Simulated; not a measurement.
# Rb3F6Tl, revPBE: a self-consistent calculation at fixed positions

Program: an electronic-structure code (development build), plane waves with its own PAW datasets. The cell is disordered. It was generated, and needn't be a real material.

## Input

Lengths are in Å, energies in eV and positions fractional. Keys for the starting density, mixing and convergence are left out.

```yaml
crystal:
  lattice:
    - [5.983129, 0.515102, -0.839999]
    - [-0.55387, 5.908923, 0.615952]
    - [2.077839, -0.401958, 5.623948]
  atoms:
    - { symbol: Rb, position: [0.554196, 0.824624, 0.350105] }
    - { symbol: F, position: [0.326159, 0.478805, 0.174588] }
    - { symbol: F, position: [0.752258, 0.412837, 0.229381] }
    - { symbol: Rb, position: [0.034068, 0.197158, 0.472474] }
    - { symbol: Rb, position: [0.157129, 0.808453, 0.932656] }
    - { symbol: F, position: [0.48718, 0.276692, 0.275629] }
    - { symbol: F, position: [0.894131, 0.683422, 0.621629] }
    - { symbol: F, position: [0.105828, 0.652432, 0.377021] }
    - { symbol: F, position: [0.825693, 0.124008, 0.92874] }
    - { symbol: Tl, position: [0.5821, 0.457888, 0.763319] }
kpoints:
  mp_grid: { grid: [3, 3, 3], shift: [0.5, 0.0, 0.5] }
magnetization:
  spin_polarized: false
scf:
  occupations: { method: fermi_dirac }
  lower_state_search: "off"
hamiltonian:
  pseudopotentials: { kind: paw }
  xc: revpbe
basis:
  ecutwfc: 420
```

## Result

- Free energy: -26127.0443 eV per cell, -2612.7044 eV per atom (its zero depends on the PAW datasets)
- Energy extrapolated to zero smearing: -26126.9409 eV per cell
- Valence electrons: 82
- k-points at the start of the run: 14
- Spin: not polarised

Electrons near each atom are the smooth valence density's integral over a sphere (radii in Å: Rb 1.40, F 0.96, Tl 1.40). The spheres may overlap, only waves up to 11 Å⁻¹ are summed, and the values aren't ionic charges.

| Atom | Electrons |
|---|---|
| Rb 1 | 7.48 |
| F 2 | 6.62 |
| F 3 | 6.60 |
| Rb 4 | 7.49 |
| Rb 5 | 7.48 |
| F 6 | 6.61 |
| F 7 | 6.66 |
| F 8 | 6.61 |
| F 9 | 6.65 |
| Tl 10 | 11.18 |

Long-wave Fourier components of the smooth valence density, as its integral over the cell times exp(-iG·r), in electrons:

| h k l | d, Å | Re | Im |
|---|---|---|---|
| 0 1 0 | 5.965 | -17.6 | -0.82 |
| 1 0 0 | 5.932 | -1.08 | 6.63 |
| 0 0 1 | 5.880 | -4.38 | -9.65 |
| 1 0 1 | 4.686 | -13.4 | 6.13 |
| 1 -1 0 | 4.253 | 0.86 | -8.31 |
| 0 1 1 | 4.194 | -2.17 | -0.35 |
| 0 1 -1 | 4.182 | 8.06 | -8.87 |
| 1 1 0 | 4.161 | 17.6 | 7.14 |
| 1 0 -1 | 3.803 | 3.32 | -6.91 |
| 1 -1 1 | 3.712 | 4.06 | 9.38 |
| 1 1 1 | 3.659 | 21.7 | 10.9 |
| 1 -1 -1 | 3.230 | -7.15 | -4.95 |
| 1 1 -1 | 3.184 | 10.8 | -1.68 |
| 0 2 0 | 2.983 | -5.62 | 0.28 |

This state isn't known to be the ground state.
